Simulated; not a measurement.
# Hg5Se5, PBE: a self-consistent calculation at fixed positions

Program: an electronic-structure code (development build), plane waves with its own PAW datasets. The cell is a known structure type with other elements put in, at an estimated volume. It was generated, and needn't be a real material.

## Input

Lengths are in Å, energies in eV and positions fractional. Keys for the starting density, mixing and convergence are left out.

```yaml
crystal:
  lattice:
    - [4.294155, 0.0, 0.0]
    - [-2.147078, 3.718851, 0.0]
    - [0.0, -2.47923, 17.520445]
  atoms:
    - { symbol: Hg, position: [0.0, 0.0, 0.0] }
    - { symbol: Hg, position: [0.73334, 0.46667, 0.20001] }
    - { symbol: Hg, position: [0.46666, 0.93333, 0.39999] }
    - { symbol: Hg, position: [0.86667, 0.73333, 0.6] }
    - { symbol: Hg, position: [0.6, 0.20001, 0.80001] }
    - { symbol: Se, position: [0.05, 0.1, 0.15] }
    - { symbol: Se, position: [0.78334, 0.56667, 0.35001] }
    - { symbol: Se, position: [0.51666, 0.03333, 0.54999] }
    - { symbol: Se, position: [0.91667, 0.83333, 0.75] }
    - { symbol: Se, position: [0.65, 0.30001, 0.95001] }
kpoints:
  mp_grid: { grid: [5, 5, 1], shift: [0.0, 0.5, 0.0] }
magnetization:
  spin_polarized: false
scf:
  occupations: { method: fermi_dirac, width: 0.0957 }
  lower_state_search: "off"
hamiltonian:
  pseudopotentials: { kind: paw }
  xc: pbe
basis:
  ecutwfc: 420
```

## Result

- Free energy: -96414.3846 eV per cell, -9641.4385 eV per atom (its zero depends on the PAW datasets)
- Energy extrapolated to zero smearing: -96414.3813 eV per cell
- Valence electrons: 180
- k-points at the start of the run: 9
- Spin: not polarised

Electrons near each atom are the smooth valence density's integral over a sphere (radii in Å: Hg 1.40, Se 1.40). The spheres may overlap, only waves up to 11 Å⁻¹ are summed, and the values aren't ionic charges.

| Atom | Electrons |
|---|---|
| Hg 1 | 18.64 |
| Hg 2 | 18.64 |
| Hg 3 | 18.65 |
| Hg 4 | 18.64 |
| Hg 5 | 18.65 |
| Se 6 | 15.07 |
| Se 7 | 15.08 |
| Se 8 | 15.07 |
| Se 9 | 15.08 |
| Se 10 | 15.08 |

Long-wave Fourier components of the smooth valence density, as its integral over the cell times exp(-iG·r), in electrons:

| h k l | d, Å | Re | Im |
|---|---|---|---|
| 0 1 -1 | 3.710 | 2.20 | -56.2 |
| 1 -1 0 | 3.710 | 2.20 | -56.2 |
| 1 0 0 | 3.710 | 2.20 | 56.2 |
| 0 1 0 | 3.682 | 29.4 | -2.29 |
| 1 -1 1 | 3.682 | 29.4 | -2.29 |
| 1 0 -1 | 3.682 | 29.4 | 2.29 |
| 0 1 -2 | 3.578 | 18.3 | 2.77 |
| 1 -1 -1 | 3.578 | 18.3 | 2.77 |
| 1 0 1 | 3.578 | 18.3 | -2.77 |
| 0 1 1 | 3.506 | -3.32 | -18.1 |
| 1 -1 2 | 3.506 | -3.32 | -18.1 |
| 1 0 -2 | 3.506 | -3.32 | 18.1 |
| 0 0 5 | 3.504 | 69.9 | 59.5 |
| 0 1 -3 | 3.333 | -10.3 | 46.9 |

This state isn't known to be the ground state.
